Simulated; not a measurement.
# NiGd, PBE: a self-consistent calculation at fixed positions

Program: an electronic-structure code (development build), plane waves with its own PAW datasets. The cell is a known structure type with other elements put in, at an estimated volume. It was generated, and needn't be a real material.

## Input

Lengths are in Å, energies in eV and positions fractional. Keys for the starting density, mixing and convergence are left out.

```yaml
crystal:
  lattice:
    - [3.416688, 0.0, 0.0]
    - [0.0, 3.416688, 0.0]
    - [0.0, 0.0, 3.416688]
  atoms:
    - { symbol: Ni, position: [0.0, 0.0, 0.0] }
    - { symbol: Gd, position: [0.5, 0.5, 0.5] }
kpoints:
  mp_grid: { grid: [5, 5, 5], shift: [0.5, 0.5, 0.5] }
magnetization:
  spin_polarized: false
scf:
  occupations: { method: fermi_dirac }
  lower_state_search: "off"
hamiltonian:
  pseudopotentials: { kind: paw }
  xc: pbe
basis:
  ecutwfc: 420
```

## Result

- Free energy: -15165.5481 eV per cell, -7582.7741 eV per atom (its zero depends on the PAW datasets)
- Energy extrapolated to zero smearing: -15165.1302 eV per cell
- Valence electrons: 36
- k-points at the start of the run: 10
- Spin: not polarised

Electrons near each atom are the smooth valence density's integral over a sphere (radii in Å: Ni 1.38, Gd 1.40). The spheres may overlap, only waves up to 11 Å⁻¹ are summed, and the values aren't ionic charges.

| Atom | Electrons |
|---|---|
| Ni 1 | 17.47 |
| Gd 2 | 15.87 |

Long-wave Fourier components of the smooth valence density, as the integral over the cell of the density times exp(-iG·r), in electrons:

| h k l | d, Å | Re | Im |
|---|---|---|---|
| 0 0 1 | 3.417 | 2.81 | 0.00 |
| 0 1 0 | 3.417 | 2.81 | 0.00 |
| 1 0 0 | 3.417 | 2.81 | 0.00 |
| 0 1 1 | 2.416 | 20.5 | 0.00 |
| 0 1 -1 | 2.416 | 20.5 | 0.00 |
| 1 0 1 | 2.416 | 20.5 | 0.00 |
| 1 0 -1 | 2.416 | 20.5 | 0.00 |
| 1 1 0 | 2.416 | 20.5 | 0.00 |
| 1 -1 0 | 2.416 | 20.5 | 0.00 |
| 1 1 1 | 1.973 | 3.79 | 0.00 |
| 1 1 -1 | 1.973 | 3.79 | 0.00 |
| 1 -1 1 | 1.973 | 3.79 | 0.00 |
| 1 -1 -1 | 1.973 | 3.79 | 0.00 |
| 0 0 2 | 1.708 | 14.0 | 0.00 |

This state isn't known to be the ground state. Spin polarisation was switched off, and a magnetic state may lie much lower.
